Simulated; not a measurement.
# Ti2Li2K2, PBE: a self-consistent calculation at fixed positions

Program: an electronic-structure code (development build), plane waves with its own PAW datasets. The cell is a known structure type with other elements put in, at an estimated volume. It was generated, and needn't be a real material.

## Input

Lengths are in Å, energies in eV and positions fractional. Keys for the starting density, mixing and convergence are left out.

```yaml
crystal:
  lattice:
    - [4.44506829, 0.0, 0.0]
    - [0.0, 4.44506829, 0.0]
    - [0.0, 0.0, 7.08877693]
  atoms:
    - { symbol: Ti, position: [0.25, 0.25, 0.2056], spin: 1, spin_axis: [0.44721, 0.0, 0.89443] }
    - { symbol: Ti, position: [0.75, 0.75, 0.7944], spin: 1, spin_axis: [0.44721, 0.0, -0.89443] }
    - { symbol: Li, position: [0.75, 0.25, 0.0] }
    - { symbol: Li, position: [0.25, 0.75, 0.0] }
    - { symbol: K, position: [0.25, 0.25, 0.67] }
    - { symbol: K, position: [0.75, 0.75, 0.33] }
kpoints:
  mp_grid: { grid: [4, 4, 3], shift: [0.0, 0.0, 0.5] }
magnetization:
  noncollinear: true
  spin_orbit: false
scf:
  occupations: { method: fermi_dirac }
hamiltonian:
  pseudopotentials: { kind: paw }
  xc: pbe
basis:
  ecutwfc: 420
```

## Result

- Free energy: -8476.8807 eV per cell, -1412.8134 eV per atom (its zero depends on the PAW datasets)
- Energy extrapolated to zero smearing: -8476.7496 eV per cell
- Valence electrons: 48
- k-points at the start of the run: 12
- Spin: spinor wavefunctions
- Total spin moment of the cell: about (0.0, 0.0, 0.0) μB

Electrons near each atom are the smooth valence density's integral over a sphere (radii in Å: Ti 1.40, Li 1.40, K 1.40). The spheres may overlap, only waves up to 11 Å⁻¹ are summed, and the values aren't ionic charges. The spin moments are the program's own, under a smooth weight round each atom that overlaps its neighbours', so an atom can show some of a neighbour's spin and they needn't add up to the total.

| Atom | Electrons | Spin moment (x, y, z), μB |
|---|---|---|
| Ti 1 | 10.68 | 0.00, 0.00, 1.75 |
| Ti 2 | 10.68 | 0.00, 0.00, -1.75 |
| Li 3 | 2.94 | 0.00, 0.00, 0.00 |
| Li 4 | 2.94 | 0.00, 0.00, 0.00 |
| K 5 | 7.96 | 0.00, 0.00, -0.06 |
| K 6 | 7.96 | 0.00, 0.00, 0.06 |

Long-wave Fourier components of the smooth valence density, as its integral over the cell times exp(-iG·r), in electrons:

| h k l | d, Å | Re | Im |
|---|---|---|---|
| 0 0 1 | 7.089 | 3.86 | 0.00 |
| 0 1 1 | 3.766 | -5.81 | 0.00 |
| 0 1 -1 | 3.766 | 5.81 | 0.00 |
| 1 0 1 | 3.766 | -5.81 | 0.00 |
| 1 0 -1 | 3.766 | 5.81 | 0.00 |
| 0 0 2 | 3.544 | -15.7 | 0.00 |
| 1 1 0 | 3.143 | -21.8 | 0.00 |
| 1 -1 0 | 3.143 | 21.8 | 0.00 |
| 1 1 1 | 2.873 | 4.26 | 0.00 |
| 1 1 -1 | 2.873 | 4.26 | 0.00 |
| 1 -1 1 | 2.873 | -4.26 | 0.00 |
| 1 -1 -1 | 2.873 | -4.26 | 0.00 |
| 0 1 2 | 2.771 | -15.2 | 0.00 |
| 0 1 -2 | 2.771 | 15.2 | 0.00 |

This state isn't known to be the ground state.
